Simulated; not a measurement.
# S, BLYP: a self-consistent calculation at fixed positions

Program: an electronic-structure code (development build), plane waves with its own PAW datasets. The system is an isolated atom, molecule or cluster in a periodic box.

## Input

Lengths are in Å, energies in eV and positions fractional. Keys for the starting density, mixing and convergence are left out.

```yaml
crystal:
  lattice:
    - [11.990327, 0.0, 0.0]
    - [0.0, 10.475806, 0.0]
    - [0.0, 0.0, 9.002882]
  atoms:
    - { symbol: S, position: [0.546659, 0.599077, 0.85988] }
kpoints:
  mp_grid: { grid: [1, 1, 1], shift: [0.0, 0.0, 0.0] }
magnetization:
  spin_polarized: false
scf:
  occupations: { method: fermi_dirac }
  lower_state_search: "off"
hamiltonian:
  pseudopotentials: { kind: paw }
  xc: blyp
basis:
  ecutwfc: 420
```

## Result

- Free energy: -903.3839 eV per cell, -903.3839 eV per atom (its zero depends on the PAW datasets)
- Energy extrapolated to zero smearing: -903.1930 eV per cell
- Valence electrons: 6
- k-points at the start of the run: 1
- Spin: not polarised

Electrons near each atom are the smooth valence density's integral over a sphere (radii in Å: S 1.32). The spheres may overlap, only waves up to 11 Å⁻¹ are summed, and the values aren't ionic charges.

| Atom | Electrons |
|---|---|
| S 1 | 4.68 |

Long-wave Fourier components of the smooth valence density, as its integral over the cell times exp(-iG·r), in electrons:

| h k l | d, Å | Re | Im |
|---|---|---|---|
| 1 0 0 | 11.990 | -5.42 | 1.64 |
| 0 1 0 | 10.476 | -4.51 | 3.24 |
| 0 0 1 | 9.003 | 3.45 | 4.17 |
| 1 1 0 | 7.889 | 3.19 | -4.16 |
| 1 -1 0 | 7.889 | 4.96 | 1.70 |
| 1 0 1 | 7.199 | -4.25 | -2.83 |
| 1 0 -1 | 7.199 | -1.98 | 4.71 |
| 0 1 1 | 6.828 | -4.85 | -1.28 |
| 0 1 -1 | 6.828 | -0.34 | 5.01 |
| 2 0 0 | 5.995 | 3.97 | -2.64 |
| 1 1 1 | 5.933 | 4.74 | -0.17 |
| 1 1 -1 | 5.933 | -1.06 | -4.62 |
| 1 -1 1 | 5.933 | 1.67 | 4.44 |
| 1 -1 -1 | 5.933 | 4.04 | -2.48 |

This state isn't known to be the ground state.
